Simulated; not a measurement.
# MoHSiAs, r2SCAN: a self-consistent calculation at fixed positions

Program: an electronic-structure code (development build), plane waves with its own PAW datasets. The cell is a known structure type with other elements put in, at an estimated volume. It was generated, and needn't be a real material.

## Input

Lengths are in Å, energies in eV and positions fractional. Keys for the starting density, mixing and convergence are left out.

```yaml
crystal:
  lattice:
    - [3.98113569, 0.0, 0.0]
    - [-1.99056835, 3.447766, 0.0]
    - [0.0, 0.0, 4.87778187]
  atoms:
    - { symbol: Mo, position: [0.0, 0.0, 0.0] }
    - { symbol: H, position: [0.6667, 0.3333, 0.8759] }
    - { symbol: Si, position: [0.3333, 0.6667, 0.4555] }
    - { symbol: As, position: [0.6667, 0.3333, 0.5423] }
kpoints:
  mp_grid: { grid: [5, 5, 4], shift: [0.0, 0.0, 0.0] }
magnetization:
  spin_polarized: false
scf:
  occupations: { method: gaussian, width: 0.0101 }
  lower_state_search: "off"
hamiltonian:
  pseudopotentials: { kind: paw }
  xc: r2scan
basis:
  ecutwfc: 500
```

## Result

- Free energy: -10481.1791 eV per cell, -2620.2948 eV per atom (its zero depends on the PAW datasets)
- Energy extrapolated to zero smearing: -10481.1790 eV per cell
- Valence electrons: 34
- k-points at the start of the run: 33
- Spin: not polarised

Electrons near each atom are the smooth valence density's integral over a sphere (radii in Å: Mo 1.40, H 0.66, Si 1.40, As 1.40). The spheres may overlap, only waves up to 11 Å⁻¹ are summed, and the values aren't ionic charges.

| Atom | Electrons |
|---|---|
| Mo 1 | 12.15 |
| H 2 | 0.67 |
| Si 3 | 3.41 |
| As 4 | 14.41 |

Long-wave Fourier components of the smooth valence density, as its integral over the cell times exp(-iG·r), in electrons:

| h k l | d, Å | Re | Im |
|---|---|---|---|
| 0 0 1 | 4.878 | -3.00 | 3.16 |
| 0 1 0 | 3.448 | 2.23 | -8.75 |
| 1 0 0 | 3.448 | 2.23 | 8.75 |
| 1 -1 0 | 3.448 | 2.22 | -8.74 |
| 0 1 1 | 2.816 | 14.7 | 5.62 |
| 0 1 -1 | 2.816 | 9.19 | 8.34 |
| 1 0 1 | 2.816 | 9.19 | -8.34 |
| 1 0 -1 | 2.816 | 14.7 | -5.62 |
| 1 -1 1 | 2.816 | 14.7 | 5.62 |
| 1 -1 -1 | 2.816 | 9.20 | 8.34 |
| 0 0 2 | 2.439 | 13.7 | -3.66 |
| 0 1 2 | 1.991 | -1.56 | -3.72 |
| 0 1 -2 | 1.991 | 3.96 | -6.95 |
| 1 0 2 | 1.991 | 3.96 | 6.95 |

This state isn't known to be the ground state.
